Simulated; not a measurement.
# Sr3Ti3O9, r2SCAN: a self-consistent calculation at fixed positions

Program: an electronic-structure code (development build), plane waves with its own PAW datasets. The cell is a slab in vacuum. It was generated, and needn't be a real material.

## Input

Lengths are in Å, energies in eV and positions fractional. Keys for the starting density, mixing and convergence are left out.

```yaml
crystal:
  lattice:
    - [3.869348, 0.0, 0.0]
    - [0.267524, -3.96935, 0.0]
    - [0.0, 0.0, 26.84740948]
  atoms:
    - { symbol: Sr, position: [0.996534, 0.014465, 0.3166041] }
    - { symbol: Sr, position: [0.919905, 0.015066, 0.46508795] }
    - { symbol: Sr, position: [0.864645, 0.037705, 0.61230055] }
    - { symbol: Ti, position: [0.455941, 0.50381, 0.38775698] }
    - { symbol: Ti, position: [0.402447, 0.531455, 0.53765312] }
    - { symbol: Ti, position: [0.348719, 0.547708, 0.68171822] }
    - { symbol: O, position: [0.452846, 0.000763, 0.3901872] }
    - { symbol: O, position: [0.41402, 0.040843, 0.53593555] }
    - { symbol: O, position: [0.358446, 0.034702, 0.6833959] }
    - { symbol: O, position: [0.964249, 0.513003, 0.39077458] }
    - { symbol: O, position: [0.903368, 0.531197, 0.53697018] }
    - { symbol: O, position: [0.845328, 0.537664, 0.6811559] }
    - { symbol: O, position: [0.487741, 0.51132, 0.31825395] }
    - { symbol: O, position: [0.42875, 0.523749, 0.46415446] }
    - { symbol: O, position: [0.393213, 0.533633, 0.60820007] }
kpoints:
  mp_grid: { grid: [5, 5, 1], shift: [0.5, 0.0, 0.0] }
magnetization:
  spin_polarized: false
scf:
  occupations: { method: gaussian, width: 0.2036 }
  lower_state_search: "off"
hamiltonian:
  pseudopotentials: { kind: paw }
  xc: r2scan
efield:
  axis: 3
  dipole_correction: true
  amplitude: 0.151
basis:
  ecutwfc: 500
```

## Result

- Free energy: -23320.5994 eV per cell, -1554.7066 eV per atom (its zero depends on the PAW datasets)
- Energy extrapolated to zero smearing: -23320.5990 eV per cell
- Valence electrons: 120
- k-points at the start of the run: 13
- Spin: not polarised

Electrons near each atom are the smooth valence density's integral over a sphere (radii in Å: Sr 1.40, Ti 1.40, O 0.95). The spheres may overlap, only waves up to 11 Å⁻¹ are summed, and the values aren't ionic charges.

| Atom | Electrons |
|---|---|
| Sr 1 | 7.99 |
| Sr 2 | 8.04 |
| Sr 3 | 8.05 |
| Ti 4 | 12.01 |
| Ti 5 | 12.04 |
| Ti 6 | 11.56 |
| O 7 | 5.75 |
| O 8 | 5.76 |
| O 9 | 5.70 |
| O 10 | 5.78 |
| O 11 | 5.78 |
| O 12 | 5.73 |
| O 13 | 5.69 |
| O 14 | 5.74 |
| O 15 | 5.77 |

Long-wave Fourier components of the smooth valence density, as its integral over the cell times exp(-iG·r), in electrons:

| h k l | d, Å | Re | Im |
|---|---|---|---|
| 0 0 1 | 26.847 | -85.6 | 4.13 |
| 0 0 2 | 13.424 | 16.3 | -2.06 |
| 0 0 3 | 8.949 | 25.5 | -3.61 |
| 0 0 4 | 6.712 | -16.5 | 3.79 |
| 0 0 5 | 5.370 | -11.1 | 5.91 |
| 0 0 6 | 4.475 | 16.7 | -18.6 |
| 0 1 0 | 3.969 | -22.5 | 4.23 |
| 0 1 1 | 3.927 | 14.2 | -6.55 |
| 0 1 -1 | 3.927 | 18.5 | 1.02 |
| 1 0 0 | 3.861 | -19.1 | -12.0 |
| 0 0 7 | 3.835 | 1.18 | 22.5 |
| 1 0 1 | 3.821 | 18.5 | 5.92 |
| 1 0 -1 | 3.821 | 10.2 | 9.39 |
| 0 1 2 | 3.806 | -1.88 | 1.56 |

This state isn't known to be the ground state.
